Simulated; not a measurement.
# BaMn2O3, r2SCAN: a self-consistent calculation at fixed positions

Program: an electronic-structure code (development build), plane waves with its own PAW datasets. The cell matches entry 2002227 of the Crystallography Open Database, at 1.013 times its volume per atom.

## Input

Lengths are in Å, energies in eV and positions fractional. Keys for the starting density, mixing and convergence are left out.

```yaml
crystal:
  lattice:
    - [0.0, 0.0, 3.56748]
    - [0.0, -4.40411, 0.0]
    - [5.507398, 2.202055, -1.78374]
  atoms:
    - { symbol: Ba, position: [0.5, 0.0, 0.0] }
    - { symbol: Mn, position: [0.1883, 0.6883, 0.3766] }
    - { symbol: Mn, position: [0.8117, 0.3117, 0.6234] }
    - { symbol: O, position: [0.203, 0.203, 0.406] }
    - { symbol: O, position: [0.797, 0.797, 0.594] }
    - { symbol: O, position: [0.0, 0.5, 0.0] }
kpoints:
  mp_grid: { grid: [5, 5, 3], shift: [0.0, 0.5, 0.0] }
magnetization:
  spin_polarized: false
scf:
  occupations: { method: methfessel_paxton, width: 0.1207 }
  lower_state_search: "off"
hamiltonian:
  pseudopotentials: { kind: paw }
  xc: r2scan
basis:
  ecutwfc: 500
```

## Result

- Free energy: -15476.7419 eV per cell, -2579.4570 eV per atom (its zero depends on the PAW datasets)
- Energy extrapolated to zero smearing: -15476.7383 eV per cell
- Valence electrons: 58
- k-points at the start of the run: 38
- Spin: not polarised

Electrons near each atom are the smooth valence density's integral over a sphere (radii in Å: Ba 1.40, Mn 1.40, O 0.95). The spheres may overlap, only waves up to 11 Å⁻¹ are summed, and the values aren't ionic charges.

| Atom | Electrons |
|---|---|
| Ba 1 | 7.40 |
| Mn 2 | 14.33 |
| Mn 3 | 14.33 |
| O 4 | 5.62 |
| O 5 | 5.62 |
| O 6 | 5.62 |

Long-wave Fourier components of the smooth valence density, as its integral over the cell times exp(-iG·r), in electrons:

| h k l | d, Å | Re | Im |
|---|---|---|---|
| 0 0 1 | 5.507 | -15.5 | 0.00 |
| 0 1 0 | 4.089 | -5.93 | 0.00 |
| 0 1 -1 | 4.089 | -5.94 | 0.00 |
| 1 0 0 | 3.394 | 11.9 | 0.00 |
| 1 0 -1 | 3.394 | 11.9 | 0.00 |
| 0 1 1 | 2.820 | 10.3 | 0.00 |
| 0 1 -2 | 2.820 | 10.3 | 0.00 |
| 1 1 -1 | 2.772 | -18.4 | 0.00 |
| 1 -1 0 | 2.772 | -18.4 | 0.00 |
| 0 0 2 | 2.754 | 10.7 | 0.00 |
| 1 0 1 | 2.559 | -21.8 | 0.00 |
| 1 0 -2 | 2.559 | -21.8 | 0.00 |
| 1 1 0 | 2.476 | 0.55 | 0.00 |
| 1 1 -2 | 2.476 | 0.56 | 0.00 |

This state isn't known to be the ground state.
